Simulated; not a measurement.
# GaMn3N, PBE: a self-consistent calculation at fixed positions

Program: an electronic-structure code (development build), plane waves with its own PAW datasets. The cell matches entry 1009074 of the Crystallography Open Database, at 1.042 times its volume per atom.

## Input

Lengths are in Å, energies in eV and positions fractional. Keys for the starting density, mixing and convergence are left out.

```yaml
crystal:
  lattice:
    - [3.952185, 0.0, 0.0]
    - [0.0, 3.952185, 0.0]
    - [0.0, 0.0, 3.952185]
  atoms:
    - { symbol: Ga, position: [0.0, 0.0, 0.0] }
    - { symbol: Mn, position: [0.0, 0.5, 0.5], spin: 4.5, spin_axis: [1.0, 0.0, 0.0] }
    - { symbol: Mn, position: [0.5, 0.0, 0.5], spin: 4.5, spin_axis: [-0.5, 0.86602, 0.0] }
    - { symbol: Mn, position: [0.5, 0.5, 0.0], spin: 4.5, spin_axis: [-0.49999, -0.86603, 0.0] }
    - { symbol: "N", position: [0.5, 0.5, 0.5] }
kpoints:
  mp_grid: { grid: [5, 5, 5], shift: [0.5, 0.5, 0.5] }
magnetization:
  noncollinear: true
  spin_orbit: false
scf:
  occupations: { method: fermi_dirac }
hamiltonian:
  pseudopotentials: { kind: paw }
  xc: pbe
basis:
  ecutwfc: 420
```

## Result

- Free energy: -15865.0270 eV per cell, -3173.0054 eV per atom (its zero depends on the PAW datasets)
- Energy extrapolated to zero smearing: -15864.9779 eV per cell
- Valence electrons: 63
- k-points at the start of the run: 27
- Spin: spinor wavefunctions
- Total spin moment of the cell: about (0.0, 0.0, 0.0) μB

Electrons near each atom are the smooth valence density's integral over a sphere (radii in Å: Ga 1.40, Mn 1.40, N 1.02). The spheres may overlap, only waves up to 11 Å⁻¹ are summed, and the values aren't ionic charges. The spin moments are the program's own, under a smooth weight round each atom that overlaps its neighbours', so an atom can show some of a neighbour's spin and they needn't add up to the total.

| Atom | Electrons | Spin moment (x, y, z), μB |
|---|---|---|
| Ga 1 | 12.08 | 0.00, 0.00, 0.00 |
| Mn 2 | 14.79 | 2.54, 0.00, 0.00 |
| Mn 3 | 14.79 | -1.27, 2.20, 0.00 |
| Mn 4 | 14.79 | -1.27, -2.20, 0.00 |
| N 5 | 5.14 | 0.00, 0.00, 0.00 |

Long-wave Fourier components of the smooth valence density, as its integral over the cell times exp(-iG·r), in electrons:

| h k l | d, Å | Re | Im |
|---|---|---|---|
| 0 0 1 | 3.952 | -5.53 | 0.00 |
| 0 1 0 | 3.952 | -5.53 | 0.00 |
| 1 0 0 | 3.952 | -5.53 | 0.00 |
| 0 1 1 | 2.795 | 1.93 | 0.00 |
| 0 1 -1 | 2.795 | 1.93 | 0.00 |
| 1 0 1 | 2.795 | 1.93 | 0.00 |
| 1 0 -1 | 2.795 | 1.93 | 0.00 |
| 1 1 0 | 2.795 | 1.93 | 0.00 |
| 1 -1 0 | 2.795 | 1.93 | 0.00 |
| 1 1 1 | 2.282 | 30.5 | 0.00 |
| 1 1 -1 | 2.282 | 30.5 | 0.00 |
| 1 -1 1 | 2.282 | 30.5 | 0.00 |
| 1 -1 -1 | 2.282 | 30.5 | 0.00 |
| 0 0 2 | 1.976 | 31.1 | 0.00 |

This state isn't known to be the ground state.
